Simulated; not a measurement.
# Br6Ir2, a composed functional: a self-consistent calculation at fixed positions

Program: an electronic-structure code (development build), plane waves with its own PAW datasets. The cell is strained, with displaced atoms. It was generated, and needn't be a real material.

## Input

Lengths are in Å, energies in eV and positions fractional. Keys for the starting density, mixing and convergence are left out.

```yaml
crystal:
  lattice:
    - [6.391135, -0.090082, 0.018321]
    - [3.274068, -5.537321, -0.067201]
    - [2.044631, -0.112594, -5.773971]
  atoms:
    - { symbol: Br, position: [0.422179, 0.655634, 0.235317] }
    - { symbol: Br, position: [0.936675, 0.641148, 0.77561] }
    - { symbol: Br, position: [0.592883, 0.337846, 0.766868] }
    - { symbol: Br, position: [0.057131, 0.350969, 0.239713] }
    - { symbol: Ir, position: [0.173045, 0.661095, 0.994463] }
    - { symbol: Ir, position: [0.833412, 0.331692, 0.004713] }
    - { symbol: Br, position: [0.254142, 0.989169, 0.770183] }
    - { symbol: Br, position: [0.756502, 0.012533, 0.216119] }
kpoints:
  mp_grid: { grid: [4, 4, 3], shift: [0.0, 0.5, 0.0] }
magnetization:
  spin_polarized: false
scf:
  occupations: { method: fermi_dirac }
  lower_state_search: "off"
hamiltonian:
  pseudopotentials: { kind: paw }
  xc: { exchange: { rpw86: 0.62, b88: 0.38 }, correlation: pbe }
basis:
  ecutwfc: 420
```

## Result

- Free energy: -40851.9179 eV per cell, -5106.4897 eV per atom (its zero depends on the PAW datasets)
- Energy extrapolated to zero smearing: -40851.9174 eV per cell
- Valence electrons: 76
- k-points at the start of the run: 24
- Spin: not polarised

Electrons near each atom are the smooth valence density's integral over a sphere (radii in Å: Br 1.40, Ir 1.40). The spheres may overlap, only waves up to 11 Å⁻¹ are summed, and the values aren't ionic charges.

| Atom | Electrons |
|---|---|
| Br 1 | 6.16 |
| Br 2 | 6.26 |
| Br 3 | 6.20 |
| Br 4 | 6.21 |
| Ir 5 | 16.04 |
| Ir 6 | 16.16 |
| Br 7 | 6.13 |
| Br 8 | 6.20 |

Long-wave Fourier components of the smooth valence density, as the integral over the cell of the density times exp(-iG·r), in electrons:

| h k l | d, Å | Re | Im |
|---|---|---|---|
| 0 0 1 | 5.778 | 33.1 | 0.09 |
| 0 1 0 | 5.489 | -16.1 | -0.66 |
| 1 1 0 | 5.324 | 15.4 | -0.64 |
| 1 0 0 | 5.247 | 14.3 | 0.33 |
| 1 1 1 | 4.696 | 13.1 | 0.24 |
| 1 0 1 | 4.555 | 14.6 | 0.22 |
| 0 1 1 | 4.037 | -13.0 | -0.06 |
| 0 1 -1 | 3.924 | -11.1 | -0.10 |
| 1 0 -1 | 3.443 | 9.40 | 0.40 |
| 1 1 -1 | 3.428 | 11.6 | 0.73 |
| 1 2 0 | 3.153 | -19.8 | -0.51 |
| 2 1 1 | 3.131 | 17.6 | -0.24 |
| 1 -1 0 | 3.105 | -22.3 | 0.88 |
| 1 2 1 | 3.030 | -2.90 | -0.52 |

This state isn't known to be the ground state.
